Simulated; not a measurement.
# Mg2In4S8, PBEsol: a self-consistent calculation at fixed positions

Program: an electronic-structure code (development build), plane waves with its own PAW datasets. The cell is strained, with displaced atoms. It was generated, and needn't be a real material.

## Input

Lengths are in Å, energies in eV and positions fractional. Keys for the starting density, mixing and convergence are left out.

```yaml
crystal:
  lattice:
    - [-0.004119, 5.44364, 5.44267]
    - [5.400698, 0.030881, 5.407669]
    - [5.422394, 5.430335, 0.009186]
  atoms:
    - { symbol: Mg, position: [0.979833, 0.055029, 0.970676] }
    - { symbol: Mg, position: [0.211935, 0.253676, 0.255516] }
    - { symbol: In, position: [0.634975, 0.620302, 0.651424] }
    - { symbol: In, position: [0.126537, 0.661361, 0.58111] }
    - { symbol: In, position: [0.62943, 0.61587, 0.144391] }
    - { symbol: In, position: [0.621538, 0.109022, 0.634863] }
    - { symbol: S, position: [0.374986, 0.386573, 0.378754] }
    - { symbol: S, position: [0.434603, 0.83342, 0.847476] }
    - { symbol: S, position: [0.357325, 0.356413, 0.879261] }
    - { symbol: S, position: [0.877949, 0.38594, 0.810701] }
    - { symbol: S, position: [0.830324, 0.342143, 0.38065] }
    - { symbol: S, position: [0.893741, 0.875471, 0.84517] }
    - { symbol: S, position: [0.338134, 0.816762, 0.430298] }
    - { symbol: S, position: [0.854492, 0.88518, 0.405476] }
kpoints:
  mp_grid: { grid: [3, 3, 3], shift: [0.5, 0.5, 0.0] }
magnetization:
  spin_polarized: false
scf:
  occupations: { method: fermi_dirac }
  lower_state_search: "off"
hamiltonian:
  pseudopotentials: { kind: paw }
  xc: pbesol
basis:
  ecutwfc: 420
```

## Result

- Free energy: -33011.4636 eV per cell, -2357.9617 eV per atom (its zero depends on the PAW datasets)
- Energy extrapolated to zero smearing: -33011.4634 eV per cell
- Valence electrons: 120
- k-points at the start of the run: 14
- Spin: not polarised

Electrons near each atom are the smooth valence density's integral over a sphere (radii in Å: Mg 1.40, In 1.40, S 1.32). The spheres may overlap, only waves up to 11 Å⁻¹ are summed, and the values aren't ionic charges.

| Atom | Electrons |
|---|---|
| Mg 1 | 9.15 |
| Mg 2 | 8.97 |
| In 3 | 11.73 |
| In 4 | 11.90 |
| In 5 | 11.38 |
| In 6 | 11.57 |
| S 7 | 5.32 |
| S 8 | 5.48 |
| S 9 | 5.28 |
| S 10 | 5.58 |
| S 11 | 5.45 |
| S 12 | 5.31 |
| S 13 | 5.68 |
| S 14 | 5.42 |

Long-wave Fourier components of the smooth valence density, as its integral over the cell times exp(-iG·r), in electrons:

| h k l | d, Å | Re | Im |
|---|---|---|---|
| 1 0 0 | 6.277 | -5.26 | 9.83 |
| 1 1 1 | 6.271 | -9.52 | -12.1 |
| 0 0 1 | 6.256 | -13.0 | 11.4 |
| 0 1 0 | 6.223 | -7.15 | 6.46 |
| 1 0 1 | 5.421 | -5.47 | 0.59 |
| 1 1 0 | 5.420 | 4.61 | -2.67 |
| 0 1 1 | 5.413 | -3.10 | -1.03 |
| 2 1 1 | 3.849 | 15.4 | 8.90 |
| 1 0 -1 | 3.840 | 15.4 | 3.59 |
| 1 1 2 | 3.837 | 14.6 | 14.8 |
| 1 -1 0 | 3.825 | 15.1 | 5.51 |
| 1 2 1 | 3.821 | 14.4 | -2.37 |
| 0 1 -1 | 3.818 | 14.4 | -11.0 |
| 2 1 0 | 3.279 | 19.8 | 15.4 |

This state isn't known to be the ground state.
